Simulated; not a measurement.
# As2, BLYP: a self-consistent calculation at fixed positions

Program: an electronic-structure code (development build), plane waves with its own PAW datasets. The cell matches entry 9009651 of the Crystallography Open Database, at 1.032 times its volume per atom.

## Input

Lengths are in Å, energies in eV and positions fractional. Keys for the starting density, mixing and convergence are left out.

```yaml
crystal:
  lattice:
    - [1.89989292, 1.09689947, 3.52312262]
    - [-1.89989292, 1.09689947, 3.52312262]
    - [0.0, -2.19380906, 3.52312262]
  atoms:
    - { symbol: As, position: [0.22754, 0.22754, 0.22754] }
    - { symbol: As, position: [0.77246, 0.77246, 0.77246] }
kpoints:
  mp_grid: { grid: [6, 6, 6], shift: [0.0, 0.0, 0.0] }
magnetization:
  spin_polarized: false
scf:
  occupations: { method: fermi_dirac }
  lower_state_search: "off"
hamiltonian:
  pseudopotentials: { kind: paw }
  xc: blyp
basis:
  ecutwfc: 420
```

## Result

- Free energy: -9733.3758 eV per cell, -4866.6879 eV per atom (its zero depends on the PAW datasets)
- Energy extrapolated to zero smearing: -9733.3727 eV per cell
- Valence electrons: 30
- k-points at the start of the run: 32
- Spin: not polarised

Electrons near each atom are the smooth valence density's integral over a sphere (radii in Å: As 1.40). The spheres may overlap, only waves up to 11 Å⁻¹ are summed, and the values aren't ionic charges.

| Atom | Electrons |
|---|---|
| As 1 | 14.01 |
| As 2 | 14.01 |

Long-wave Fourier components of the smooth valence density, as its integral over the cell times exp(-iG·r), in electrons:

| h k l | d, Å | Re | Im |
|---|---|---|---|
| 1 1 1 | 3.523 | -9.02 | 0.00 |
| 0 0 1 | 3.142 | 2.91 | 0.00 |
| 0 1 0 | 3.142 | 2.91 | 0.00 |
| 1 0 0 | 3.142 | 2.91 | 0.00 |
| 1 0 1 | 2.793 | -18.4 | 0.00 |
| 0 1 1 | 2.793 | -18.4 | 0.00 |
| 1 1 0 | 2.793 | -18.4 | 0.00 |
| 1 1 2 | 2.060 | 12.4 | 0.00 |
| 2 1 1 | 2.060 | 12.4 | 0.00 |
| 1 2 1 | 2.060 | 12.4 | 0.00 |
| 0 1 -1 | 1.900 | 13.6 | 0.00 |
| 1 0 -1 | 1.900 | 13.6 | 0.00 |
| 1 -1 0 | 1.900 | 13.6 | 0.00 |
| 2 1 2 | 1.778 | 8.14 | 0.00 |

This state isn't known to be the ground state.
